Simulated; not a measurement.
# Li2Rh4O8, r2SCAN: a self-consistent calculation at fixed positions

Program: an electronic-structure code (development build), plane waves with its own PAW datasets. The cell is a known structure type with other elements put in, at an estimated volume. It was generated, and needn't be a real material.

## Input

Lengths are in Å, energies in eV and positions fractional. Keys for the starting density, mixing and convergence are left out.

```yaml
crystal:
  lattice:
    - [0.0, 4.1154479, 4.1154479]
    - [4.1154479, 0.0, 4.1154479]
    - [4.1154479, 4.1154479, 0.0]
  atoms:
    - { symbol: Li, position: [0.0, 0.0, 0.0] }
    - { symbol: Li, position: [0.25, 0.25, 0.25] }
    - { symbol: Rh, position: [0.625, 0.625, 0.625] }
    - { symbol: Rh, position: [0.125, 0.625, 0.625] }
    - { symbol: Rh, position: [0.625, 0.625, 0.125] }
    - { symbol: Rh, position: [0.625, 0.125, 0.625] }
    - { symbol: O, position: [0.39, 0.39, 0.39] }
    - { symbol: O, position: [0.42, 0.86, 0.86] }
    - { symbol: O, position: [0.39, 0.39, 0.83] }
    - { symbol: O, position: [0.86, 0.42, 0.86] }
    - { symbol: O, position: [0.83, 0.39, 0.39] }
    - { symbol: O, position: [0.86, 0.86, 0.86] }
    - { symbol: O, position: [0.39, 0.83, 0.39] }
    - { symbol: O, position: [0.86, 0.86, 0.42] }
kpoints:
  mp_grid: { grid: [4, 4, 4], shift: [0.0, 0.0, 0.0] }
magnetization:
  spin_polarized: false
scf:
  occupations: { method: fermi_dirac }
  lower_state_search: "off"
hamiltonian:
  pseudopotentials: { kind: paw }
  xc: r2scan
basis:
  ecutwfc: 500
```

## Result

- Free energy: -30615.0270 eV per cell, -2186.7876 eV per atom (its zero depends on the PAW datasets)
- Energy extrapolated to zero smearing: -30614.8603 eV per cell
- Valence electrons: 122
- k-points at the start of the run: 8
- Spin: not polarised

Electrons near each atom are the smooth valence density's integral over a sphere (radii in Å: Li 1.40, Rh 1.40, O 0.95). The spheres may overlap, only waves up to 11 Å⁻¹ are summed, and the values aren't ionic charges.

| Atom | Electrons |
|---|---|
| Li 1 | 3.39 |
| Li 2 | 3.39 |
| Rh 3 | 17.40 |
| Rh 4 | 17.40 |
| Rh 5 | 17.40 |
| Rh 6 | 17.40 |
| O 7 | 5.84 |
| O 8 | 5.84 |
| O 9 | 5.84 |
| O 10 | 5.84 |
| O 11 | 5.84 |
| O 12 | 5.84 |
| O 13 | 5.84 |
| O 14 | 5.84 |

Long-wave Fourier components of the smooth valence density, as its integral over the cell times exp(-iG·r), in electrons:

| h k l | d, Å | Re | Im |
|---|---|---|---|
| 0 0 1 | 4.752 | -21.3 | 21.3 |
| 0 1 0 | 4.752 | -21.3 | 21.3 |
| 1 0 0 | 4.752 | -21.3 | 21.3 |
| 1 1 1 | 4.752 | -21.3 | -21.3 |
| 0 1 -1 | 2.910 | 4.87 | 0.00 |
| 1 0 -1 | 2.910 | 4.87 | 0.00 |
| 1 1 2 | 2.910 | 4.87 | 0.00 |
| 1 2 1 | 2.910 | 4.87 | 0.00 |
| 1 -1 0 | 2.910 | 4.87 | 0.00 |
| 2 1 1 | 2.910 | 4.87 | 0.00 |
| 1 1 -1 | 2.482 | 13.2 | -13.2 |
| 1 2 0 | 2.482 | 13.2 | 13.2 |
| 1 2 2 | 2.482 | 13.2 | -13.2 |
| 2 1 0 | 2.482 | 13.2 | 13.2 |

This state isn't known to be the ground state.
